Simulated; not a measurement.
# K2OsBr5, PBE: a self-consistent calculation at fixed positions

Program: an electronic-structure code (development build), plane waves with its own PAW datasets. The cell is a crystal's, with a point defect. It was generated, and needn't be a real material.

## Input

Lengths are in Å, energies in eV and positions fractional. Keys for the starting density, mixing and convergence are left out.

```yaml
crystal:
  lattice:
    - [-0.248392, 5.114669, 5.234851]
    - [4.937598, -0.030498, 5.016957]
    - [5.080024, 5.0392, -0.172923]
  atoms:
    - { symbol: K, position: [0.251204, 0.224326, 0.253033] }
    - { symbol: K, position: [0.782141, 0.741851, 0.699466] }
    - { symbol: Os, position: [0.996885, 0.016254, 0.004262] }
    - { symbol: Br, position: [0.769957, 0.234395, 0.270117] }
    - { symbol: Br, position: [0.290115, 0.726706, 0.2079] }
    - { symbol: Br, position: [0.78416, 0.221208, 0.710211] }
    - { symbol: Br, position: [0.250336, 0.218001, 0.768314] }
    - { symbol: Br, position: [0.72062, 0.735214, 0.262191] }
kpoints:
  mp_grid: { grid: [3, 3, 3], shift: [0.5, 0.0, 0.0] }
magnetization:
  spin_polarized: false
scf:
  occupations: { method: fermi_dirac }
  lower_state_search: "off"
hamiltonian:
  pseudopotentials: { kind: paw }
  xc: pbe
basis:
  ecutwfc: 420
```

## Result

- Free energy: -28381.3812 eV per cell, -3547.6726 eV per atom (its zero depends on the PAW datasets)
- Energy extrapolated to zero smearing: -28381.2679 eV per cell
- Valence electrons: 69
- k-points at the start of the run: 14
- Spin: not polarised

Electrons near each atom are the smooth valence density's integral over a sphere (radii in Å: K 1.40, Os 1.40, Br 1.40). The spheres may overlap, only waves up to 11 Å⁻¹ are summed, and the values aren't ionic charges.

| Atom | Electrons |
|---|---|
| K 1 | 7.79 |
| K 2 | 7.79 |
| Os 3 | 14.57 |
| Br 4 | 6.08 |
| Br 5 | 6.07 |
| Br 6 | 6.06 |
| Br 7 | 6.16 |
| Br 8 | 6.03 |

Long-wave Fourier components of the smooth valence density, as its integral over the cell times exp(-iG·r), in electrons:

| h k l | d, Å | Re | Im |
|---|---|---|---|
| 1 0 0 | 6.146 | 14.6 | 5.87 |
| 0 0 1 | 6.026 | 10.8 | -6.50 |
| 0 1 0 | 5.814 | 15.6 | -6.67 |
| 1 1 1 | 5.766 | 11.8 | -7.05 |
| 1 1 0 | 5.201 | 4.35 | -4.44 |
| 0 1 1 | 5.121 | 14.2 | -0.31 |
| 1 0 1 | 5.091 | 3.80 | -2.30 |
| 1 0 -1 | 3.795 | 17.3 | -7.59 |
| 2 1 1 | 3.652 | 10.7 | -2.92 |
| 1 -1 0 | 3.648 | 18.7 | 2.46 |
| 0 1 -1 | 3.625 | 10.5 | -1.58 |
| 1 1 2 | 3.575 | 18.3 | -0.07 |
| 1 2 1 | 3.519 | 17.2 | 1.20 |
| 2 1 0 | 3.206 | 7.95 | 3.09 |

This state isn't known to be the ground state.
